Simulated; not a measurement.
# S8O4Se4, PBE: a self-consistent calculation at fixed positions

Program: an electronic-structure code (development build), plane waves with its own PAW datasets. The cell is a known structure type with other elements put in, then strained and with its atoms displaced. It was generated, and needn't be a real material.

## Input

Lengths are in Å, energies in eV and positions fractional. Keys for the starting density, mixing and convergence are left out.

```yaml
crystal:
  lattice:
    - [6.295683, 0.011288, 0.003378]
    - [0.014904, 8.359034, -0.017444]
    - [0.003731, -0.014591, 7.008563]
  atoms:
    - { symbol: S, position: [0.150954, 0.396858, 0.274738] }
    - { symbol: S, position: [0.841852, 0.605868, 0.781726] }
    - { symbol: S, position: [0.368935, 0.405731, 0.781243] }
    - { symbol: S, position: [0.664052, 0.595902, 0.279953] }
    - { symbol: O, position: [0.228508, 0.091319, 0.118182] }
    - { symbol: O, position: [0.743491, 0.909917, 0.63182] }
    - { symbol: O, position: [0.261296, 0.102221, 0.603664] }
    - { symbol: O, position: [0.761427, 0.91176, 0.11577] }
    - { symbol: Se, position: [0.03035, 0.193982, 0.240579] }
    - { symbol: Se, position: [0.949109, 0.80467, 0.745846] }
    - { symbol: Se, position: [0.448588, 0.192263, 0.747951] }
    - { symbol: Se, position: [0.547924, 0.802407, 0.250284] }
    - { symbol: S, position: [0.870593, 0.284964, 0.04087] }
    - { symbol: S, position: [0.105773, 0.717569, 0.53421] }
    - { symbol: S, position: [0.625587, 0.276612, 0.518748] }
    - { symbol: S, position: [0.384213, 0.732368, 0.039999] }
kpoints:
  mp_grid: { grid: [3, 2, 3], shift: [0.0, 0.0, 0.5] }
magnetization:
  spin_polarized: false
scf:
  occupations: { method: fermi_dirac }
  lower_state_search: "off"
hamiltonian:
  pseudopotentials: { kind: paw }
  xc: pbe
basis:
  ecutwfc: 420
```

## Result

- Free energy: -31337.0657 eV per cell, -1958.5666 eV per atom (its zero depends on the PAW datasets)
- Energy extrapolated to zero smearing: -31336.8218 eV per cell
- Valence electrons: 136
- k-points at the start of the run: 10
- Spin: not polarised

Electrons near each atom are the smooth valence density's integral over a sphere (radii in Å: S 1.32, O 0.95, Se 1.40). The spheres may overlap, only waves up to 11 Å⁻¹ are summed, and the values aren't ionic charges.

| Atom | Electrons |
|---|---|
| S 1 | 5.62 |
| S 2 | 5.79 |
| S 3 | 5.65 |
| S 4 | 5.60 |
| O 5 | 5.58 |
| O 6 | 5.56 |
| O 7 | 5.59 |
| O 8 | 5.45 |
| Se 9 | 16.57 |
| Se 10 | 16.58 |
| Se 11 | 16.28 |
| Se 12 | 16.21 |
| S 13 | 5.59 |
| S 14 | 5.51 |
| S 15 | 5.22 |
| S 16 | 5.57 |

Long-wave Fourier components of the smooth valence density, as its integral over the cell times exp(-iG·r), in electrons:

| h k l | d, Å | Re | Im |
|---|---|---|---|
| 0 1 0 | 8.359 | 18.8 | -0.06 |
| 0 0 1 | 7.008 | 0.41 | -0.90 |
| 1 0 0 | 6.296 | 0.72 | 3.04 |
| 0 1 -1 | 5.382 | 1.46 | -0.49 |
| 0 1 1 | 5.360 | -0.73 | 0.17 |
| 1 1 0 | 5.037 | -22.3 | -0.34 |
| 1 -1 0 | 5.020 | 23.4 | -0.03 |
| 1 0 1 | 4.686 | 2.00 | -1.63 |
| 1 0 -1 | 4.681 | 0.54 | 2.10 |
| 0 2 0 | 4.179 | -40.3 | -0.71 |
| 1 1 -1 | 4.094 | 54.5 | -7.70 |
| 1 -1 1 | 4.088 | 52.9 | 12.3 |
| 1 1 1 | 4.087 | -51.3 | -13.8 |
| 1 -1 -1 | 4.075 | -51.2 | 9.62 |

This state isn't known to be the ground state.
